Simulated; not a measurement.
# Tm2Pd4Ga4, PBE: a self-consistent calculation at fixed positions

Program: an electronic-structure code (development build), plane waves with its own PAW datasets. The cell is a known structure type with other elements put in, at an estimated volume. It was generated, and needn't be a real material.

## Input

Lengths are in Å, energies in eV and positions fractional. Keys for the starting density, mixing and convergence are left out.

```yaml
crystal:
  lattice:
    - [2.06739489, 6.20218467, -5.10548949]
    - [4.13478978, 0.0, 0.0]
    - [-2.06739489, 2.06739489, 5.10548949]
  atoms:
    - { symbol: Tm, position: [0.0, 0.0, 0.0] }
    - { symbol: Tm, position: [0.5, 0.0, 0.5] }
    - { symbol: Pd, position: [0.125, 0.25, 0.625] }
    - { symbol: Pd, position: [0.625, 0.25, 0.125] }
    - { symbol: Pd, position: [0.375, 0.75, 0.875] }
    - { symbol: Pd, position: [0.875, 0.75, 0.375] }
    - { symbol: Ga, position: [0.3093, 0.3814, 0.0721] }
    - { symbol: Ga, position: [0.8093, 0.3814, 0.5721] }
    - { symbol: Ga, position: [0.1907, 0.6186, 0.4279] }
    - { symbol: Ga, position: [0.6907, 0.6186, 0.9279] }
kpoints:
  mp_grid: { grid: [3, 5, 4], shift: [0.0, 0.5, 0.5] }
magnetization:
  spin_polarized: true
scf:
  occupations: { method: fermi_dirac }
hamiltonian:
  pseudopotentials: { kind: paw }
  xc: pbe
basis:
  ecutwfc: 420
```

## Result

- Free energy: -68853.8287 eV per cell, -6885.3829 eV per atom (its zero depends on the PAW datasets)
- Energy extrapolated to zero smearing: -68853.5422 eV per cell
- Valence electrons: 170
- k-points at the start of the run: 30
- Spin: collinear
- Total spin moment of the cell: about 2.7 μB

Electrons near each atom are the smooth valence density's integral over a sphere (radii in Å: Tm 1.40, Pd 1.40, Ga 1.40). The spheres may overlap, only waves up to 11 Å⁻¹ are summed, and the values aren't ionic charges. The spin moments are the program's own, from other spheres that don't overlap.

| Atom | Electrons | Spin moment, μB |
|---|---|---|
| Tm 1 | 20.83 | 1.37 |
| Tm 2 | 20.83 | 1.37 |
| Pd 3 | 17.53 | 0.00 |
| Pd 4 | 17.53 | 0.00 |
| Pd 5 | 17.53 | 0.00 |
| Pd 6 | 17.53 | 0.00 |
| Ga 7 | 12.50 | 0.00 |
| Ga 8 | 12.50 | 0.00 |
| Ga 9 | 12.50 | 0.00 |
| Ga 10 | 12.50 | 0.00 |

Long-wave Fourier components of the smooth valence density, as its integral over the cell times exp(-iG·r), in electrons:

| h k l | d, Å | Re | Im |
|---|---|---|---|
| 1 0 -1 | 5.106 | -18.5 | 0.00 |
| 0 1 0 | 3.833 | 5.45 | 0.00 |
| 1 0 1 | 3.833 | 5.45 | 0.00 |
| 1 1 -1 | 3.833 | 5.45 | 0.00 |
| 2 0 0 | 3.833 | 5.45 | 0.00 |
| 2 1 0 | 2.924 | 21.2 | 0.00 |
| 1 -1 1 | 2.924 | 21.2 | 0.00 |
| 0 0 2 | 2.628 | 49.6 | 0.00 |
| 1 -1 -1 | 2.628 | 49.6 | 0.00 |
| 2 1 -2 | 2.628 | 49.6 | 0.00 |
| 3 0 -1 | 2.628 | 49.6 | 0.00 |
| 2 0 -2 | 2.553 | 35.9 | 0.00 |
| 1 1 1 | 2.537 | 70.8 | 0.00 |
| 2 -1 0 | 2.537 | 70.8 | 0.00 |

This state isn't known to be the ground state. An open f shell has many self-consistent states, and a run often ends in a higher one.
